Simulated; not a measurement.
# Ga3Mn2Co2, r2SCAN: a self-consistent calculation at fixed positions

Program: an electronic-structure code (development build), plane waves with its own PAW datasets. The cell is a crystal's, with a point defect. It was generated, and needn't be a real material.

## Input

Lengths are in Å, energies in eV and positions fractional. Keys for the starting density, mixing and convergence are left out.

```yaml
crystal:
  lattice:
    - [-5.707752, 2.797298, 2.918835]
    - [2.841219, 0.071231, 2.822289]
    - [2.917726, 2.930273, -0.005276]
  atoms:
    - { symbol: Ga, position: [0.139613, 0.413229, 0.34973] }
    - { symbol: Ga, position: [0.596384, 0.861829, 0.835137] }
    - { symbol: Ga, position: [0.849336, 0.642219, 0.605916] }
    - { symbol: Mn, position: [0.261351, 0.782401, 0.767568] }
    - { symbol: Mn, position: [0.749903, 0.25449, 0.231133] }
    - { symbol: Co, position: [0.00983, 0.999518, 0.972296] }
    - { symbol: Co, position: [0.502916, 0.468514, 0.540816] }
kpoints:
  mp_grid: { grid: [3, 5, 5], shift: [0.0, 0.5, 0.5] }
magnetization:
  spin_polarized: false
scf:
  occupations: { method: fermi_dirac }
  lower_state_search: "off"
hamiltonian:
  pseudopotentials: { kind: paw }
  xc: r2scan
basis:
  ecutwfc: 500
```

## Result

- Free energy: -29437.6645 eV per cell, -4205.3806 eV per atom (its zero depends on the PAW datasets)
- Energy extrapolated to zero smearing: -29437.4292 eV per cell
- Valence electrons: 103
- k-points at the start of the run: 38
- Spin: not polarised

Electrons near each atom are the smooth valence density's integral over a sphere (radii in Å: Ga 1.40, Mn 1.40, Co 1.39). The spheres may overlap, only waves up to 11 Å⁻¹ are summed, and the values aren't ionic charges.

| Atom | Electrons |
|---|---|
| Ga 1 | 12.57 |
| Ga 2 | 12.69 |
| Ga 3 | 12.59 |
| Mn 4 | 14.61 |
| Mn 5 | 14.77 |
| Co 6 | 16.77 |
| Co 7 | 16.88 |

Long-wave Fourier components of the smooth valence density, as its integral over the cell times exp(-iG·r), in electrons:

| h k l | d, Å | Re | Im |
|---|---|---|---|
| 1 0 0 | 6.606 | 3.72 | 6.59 |
| 0 0 1 | 3.492 | -5.62 | 12.3 |
| 1 -1 -1 | 3.476 | -11.1 | 0.63 |
| 0 1 0 | 3.398 | -5.86 | 7.07 |
| 1 0 -1 | 3.350 | 7.25 | 10.2 |
| 0 1 1 | 3.342 | 2.51 | 13.1 |
| 2 0 0 | 3.303 | 3.02 | -9.82 |
| 1 -1 0 | 3.233 | 4.41 | 4.18 |
| 1 0 1 | 2.878 | 18.7 | -9.45 |
| 2 -1 -1 | 2.865 | 18.0 | -4.67 |
| 1 1 0 | 2.847 | 18.4 | -1.43 |
| 2 0 -1 | 2.654 | 8.33 | -13.7 |
| 1 1 1 | 2.652 | 16.0 | -6.50 |
| 2 -1 0 | 2.577 | 9.18 | -2.69 |

This state isn't known to be the ground state.
